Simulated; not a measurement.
# KO2Pr, r2SCAN: a self-consistent calculation at fixed positions

Program: an electronic-structure code (development build), plane waves with its own PAW datasets. The cell matches entry 1527249 of the Crystallography Open Database, at 1.022 times its volume per atom.

## Input

Lengths are in Å, energies in eV and positions fractional. Keys for the starting density, mixing and convergence are left out.

```yaml
crystal:
  lattice:
    - [1.8334, 3.17554, 0.0]
    - [-1.8334, 3.17554, 0.0]
    - [0.0, -2.117023, 6.262443]
  atoms:
    - { symbol: K, position: [0.0, 0.0, 0.0] }
    - { symbol: O, position: [0.23, 0.23, 0.69] }
    - { symbol: O, position: [0.77, 0.77, 0.31] }
    - { symbol: Pr, position: [0.5, 0.5, 0.5] }
kpoints:
  mp_grid: { grid: [6, 6, 3], shift: [0.0, 0.0, 0.5] }
magnetization:
  spin_polarized: false
scf:
  occupations: { method: gaussian, width: 0.0208 }
  lower_state_search: standard
hamiltonian:
  pseudopotentials: { kind: paw }
  xc: r2scan
basis:
  ecutwfc: 500
```

## Result

- Free energy: -9633.1036 eV per cell, -2408.2759 eV per atom (its zero depends on the PAW datasets)
- Energy extrapolated to zero smearing: -9633.1034 eV per cell
- Valence electrons: 34
- k-points at the start of the run: 34
- Spin: not polarised

Electrons near each atom are the smooth valence density's integral over a sphere (radii in Å: K 1.40, O 0.95, Pr 1.40). The spheres may overlap, only waves up to 11 Å⁻¹ are summed, and the values aren't ionic charges.

| Atom | Electrons |
|---|---|
| K 1 | 7.87 |
| O 2 | 5.65 |
| O 3 | 5.65 |
| Pr 4 | 10.45 |

Long-wave Fourier components of the smooth valence density, as its integral over the cell times exp(-iG·r), in electrons:

| h k l | d, Å | Re | Im |
|---|---|---|---|
| 0 0 1 | 6.262 | -7.04 | 0.00 |
| 0 0 2 | 3.131 | 4.32 | 0.00 |
| 0 1 0 | 3.131 | 0.51 | 0.00 |
| 1 1 -1 | 3.131 | 0.51 | 0.00 |
| 1 0 0 | 3.131 | 0.51 | 0.00 |
| 0 1 -1 | 3.008 | 1.79 | 0.00 |
| 1 1 0 | 3.008 | 1.79 | 0.00 |
| 1 0 -1 | 3.008 | 1.79 | 0.00 |
| 0 1 1 | 2.631 | 16.4 | 0.00 |
| 1 0 1 | 2.631 | 16.4 | 0.00 |
| 1 1 -2 | 2.631 | 16.4 | 0.00 |
| 0 1 -2 | 2.425 | 4.51 | 0.00 |
| 1 0 -2 | 2.425 | 4.51 | 0.00 |
| 1 1 1 | 2.425 | 4.51 | 0.00 |

This state isn't known to be the ground state.
